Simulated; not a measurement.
# La7, PBEsol: a self-consistent calculation at fixed positions

Program: an electronic-structure code (development build), plane waves with its own PAW datasets. The cell is a crystal's, with a point defect. It was generated, and needn't be a real material.

## Input

Lengths are in Å, energies in eV and positions fractional. Keys for the starting density, mixing and convergence are left out.

```yaml
crystal:
  lattice:
    - [0.059011, 5.179973, 5.202518]
    - [5.216641, 0.072044, 5.189485]
    - [5.221168, 5.171467, 0.067517]
  atoms:
    - { symbol: La, position: [0.004185, 0.983642, 0.001037] }
    - { symbol: La, position: [0.017555, 0.008765, 0.460804] }
    - { symbol: La, position: [0.99412, 0.513242, 0.968194] }
    - { symbol: La, position: [0.994329, 0.488225, 0.483066] }
    - { symbol: La, position: [0.491465, 0.993517, 0.525065] }
    - { symbol: La, position: [0.497623, 0.487583, 0.011] }
    - { symbol: La, position: [0.506209, 0.504975, 0.464811] }
kpoints:
  mp_grid: { grid: [3, 3, 3], shift: [0.5, 0.0, 0.0] }
magnetization:
  spin_polarized: false
scf:
  occupations: { method: fermi_dirac }
  lower_state_search: "off"
hamiltonian:
  pseudopotentials: { kind: paw }
  xc: pbesol
basis:
  ecutwfc: 420
```

## Result

- Free energy: -43127.2436 eV per cell, -6161.0348 eV per atom (its zero depends on the PAW datasets)
- Energy extrapolated to zero smearing: -43127.0277 eV per cell
- Valence electrons: 77
- k-points at the start of the run: 14
- Spin: not polarised

Electrons near each atom are the smooth valence density's integral over a sphere (radii in Å: La 1.40). The spheres may overlap, only waves up to 11 Å⁻¹ are summed, and the values aren't ionic charges.

| Atom | Electrons |
|---|---|
| La 1 | 8.28 |
| La 2 | 8.28 |
| La 3 | 8.27 |
| La 4 | 8.33 |
| La 5 | 8.27 |
| La 6 | 8.29 |
| La 7 | 8.28 |

Long-wave Fourier components of the smooth valence density, as its integral over the cell times exp(-iG·r), in electrons:

| h k l | d, Å | Re | Im |
|---|---|---|---|
| 1 1 1 | 6.039 | 8.29 | -1.16 |
| 1 0 0 | 5.948 | 8.18 | -0.78 |
| 0 0 1 | 5.934 | -7.78 | -2.42 |
| 0 1 0 | 5.927 | -8.18 | 0.41 |
| 0 1 1 | 5.189 | -7.52 | 2.04 |
| 1 1 0 | 5.162 | 7.35 | -1.68 |
| 1 0 1 | 5.139 | 7.18 | 0.42 |
| 1 2 1 | 3.679 | 5.29 | -0.37 |
| 1 1 2 | 3.674 | 5.20 | 1.36 |
| 2 1 1 | 3.670 | -5.26 | 1.12 |
| 1 0 -1 | 3.640 | 5.07 | 0.58 |
| 1 -1 0 | 3.629 | 5.04 | -1.82 |
| 0 1 -1 | 3.614 | -4.61 | 0.27 |
| 1 2 2 | 3.149 | 3.73 | 3.85 |

This state isn't known to be the ground state.
